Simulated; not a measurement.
# Cr24Ta12, PBE: a self-consistent calculation at fixed positions

Program: an electronic-structure code (development build), plane waves with its own PAW datasets. The cell is a slab in vacuum. It was generated, and needn't be a real material.

## Input

Lengths are in Å, energies in eV and positions fractional. Keys for the starting density, mixing and convergence are left out.

```yaml
crystal:
  lattice:
    - [9.206741, 0.0, 0.0]
    - [3.753514, -7.420115, 0.0]
    - [0.0, 0.0, 15.692845]
  atoms:
    - { symbol: Cr, position: [0.812389, 0.692101, 0.108003] }
    - { symbol: Cr, position: [0.902826, 0.150998, 0.263504] }
    - { symbol: Cr, position: [0.981148, 0.599094, 0.40768] }
    - { symbol: Cr, position: [0.309162, 0.540526, 0.116854] }
    - { symbol: Cr, position: [0.405724, 0.985253, 0.259197] }
    - { symbol: Cr, position: [0.488369, 0.433629, 0.406099] }
    - { symbol: Cr, position: [0.815265, 0.195695, 0.118544] }
    - { symbol: Cr, position: [0.916572, 0.64905, 0.266101] }
    - { symbol: Cr, position: [0.989282, 0.118822, 0.408957] }
    - { symbol: Cr, position: [0.275831, 0.788694, 0.043538] }
    - { symbol: Cr, position: [0.369888, 0.251341, 0.186551] }
    - { symbol: Cr, position: [0.437285, 0.709496, 0.328771] }
    - { symbol: Cr, position: [0.775731, 0.961195, 0.042206] }
    - { symbol: Cr, position: [0.848275, 0.424317, 0.184978] }
    - { symbol: Cr, position: [0.938667, 0.874332, 0.328158] }
    - { symbol: Cr, position: [0.271155, 0.303296, 0.047594] }
    - { symbol: Cr, position: [0.356111, 0.762142, 0.18575] }
    - { symbol: Cr, position: [0.432707, 0.216092, 0.327696] }
    - { symbol: Ta, position: [0.95023, 0.366841, 0.010353] }
    - { symbol: Ta, position: [0.033558, 0.828402, 0.164016] }
    - { symbol: Ta, position: [0.11376, 0.300336, 0.306007] }
    - { symbol: Ta, position: [0.491346, 0.930084, 0.090879] }
    - { symbol: Ta, position: [0.560749, 0.407748, 0.229015] }
    - { symbol: Ta, position: [0.641299, 0.866997, 0.374359] }
    - { symbol: Ta, position: [0.599909, 0.554205, 0.068833] }
    - { symbol: Ta, position: [0.68804, 0.998736, 0.220393] }
    - { symbol: Ta, position: [0.787729, 0.449685, 0.363409] }
    - { symbol: Ta, position: [0.147531, 0.091775, 0.142268] }
    - { symbol: Ta, position: [0.230773, 0.563179, 0.288887] }
    - { symbol: Ta, position: [0.322394, 0.024208, 0.431798] }
    - { symbol: Cr, position: [0.26166, 0.389726, 0.43805] }
    - { symbol: Cr, position: [0.081791, 0.46026, 0.150849] }
    - { symbol: Cr, position: [0.15305, 0.932632, 0.299172] }
    - { symbol: Cr, position: [0.554115, 0.23682, 0.074099] }
    - { symbol: Cr, position: [0.623127, 0.713079, 0.223353] }
    - { symbol: Cr, position: [0.728236, 0.166415, 0.368993] }
kpoints:
  mp_grid: { grid: [3, 3, 1], shift: [0.0, 0.0, 0.0] }
magnetization:
  spin_polarized: false
scf:
  occupations: { method: gaussian, width: 0.2929 }
  lower_state_search: "off"
hamiltonian:
  pseudopotentials: { kind: paw }
  xc: pbe
basis:
  ecutwfc: 420
```

## Result

- Free energy: -200224.7548 eV per cell, -5561.7987 eV per atom (its zero depends on the PAW datasets)
- Energy extrapolated to zero smearing: -200223.7447 eV per cell
- Valence electrons: 492
- k-points at the start of the run: 5
- Spin: not polarised

Electrons near each atom are the smooth valence density's integral over a sphere (radii in Å: Cr 1.40, Ta 1.40). The spheres may overlap, only waves up to 11 Å⁻¹ are summed, and the values aren't ionic charges.

| Atom | Electrons |
|---|---|
| Cr 1 | 13.84 |
| Cr 2 | 14.33 |
| Cr 3 | 13.58 |
| Cr 4 | 14.08 |
| Cr 5 | 14.30 |
| Cr 6 | 13.60 |
| Cr 7 | 13.89 |
| Cr 8 | 14.24 |
| Cr 9 | 13.65 |
| Cr 10 | 13.53 |
| Cr 11 | 14.25 |
| Cr 12 | 13.91 |
| Cr 13 | 13.45 |
| Cr 14 | 14.11 |
| Cr 15 | 14.20 |
| Cr 16 | 13.64 |
| Cr 17 | 14.36 |
| Cr 18 | 14.19 |
| Ta 19 | 11.00 |
| Ta 20 | 11.37 |
| Ta 21 | 11.39 |
| Ta 22 | 11.28 |
| Ta 23 | 11.38 |
| Ta 24 | 11.25 |
| Ta 25 | 11.22 |
| Ta 26 | 11.42 |
| Ta 27 | 11.24 |
| Ta 28 | 11.30 |
| Ta 29 | 11.42 |
| Ta 30 | 11.13 |
| Cr 31 | 13.57 |
| Cr 32 | 14.06 |
| Cr 33 | 14.14 |
| Cr 34 | 13.76 |
| Cr 35 | 14.22 |
| Cr 36 | 13.90 |

Long-wave Fourier components of the smooth valence density, as its integral over the cell times exp(-iG·r), in electrons:

| h k l | d, Å | Re | Im |
|---|---|---|---|
| 0 0 1 | 15.693 | 43.0 | -343 |
| 1 0 0 | 8.215 | -5.57 | -7.32 |
| 0 0 2 | 7.846 | -64.7 | -15.5 |
| 0 1 0 | 7.420 | -6.93 | -18.7 |
| 1 1 0 | 7.419 | -8.29 | 6.56 |
| 1 0 1 | 7.278 | -10.4 | 10.7 |
| 1 0 -1 | 7.278 | -7.17 | 4.53 |
| 0 1 1 | 6.708 | -8.34 | 7.07 |
| 0 1 -1 | 6.708 | -4.14 | 7.56 |
| 1 1 1 | 6.707 | 0.32 | -2.47 |
| 1 1 -1 | 6.707 | -3.86 | -5.41 |
| 1 0 2 | 5.674 | -5.38 | 6.03 |
| 1 0 -2 | 5.674 | -4.13 | -17.6 |
| 0 1 2 | 5.391 | -1.60 | -11.5 |

This state isn't known to be the ground state.
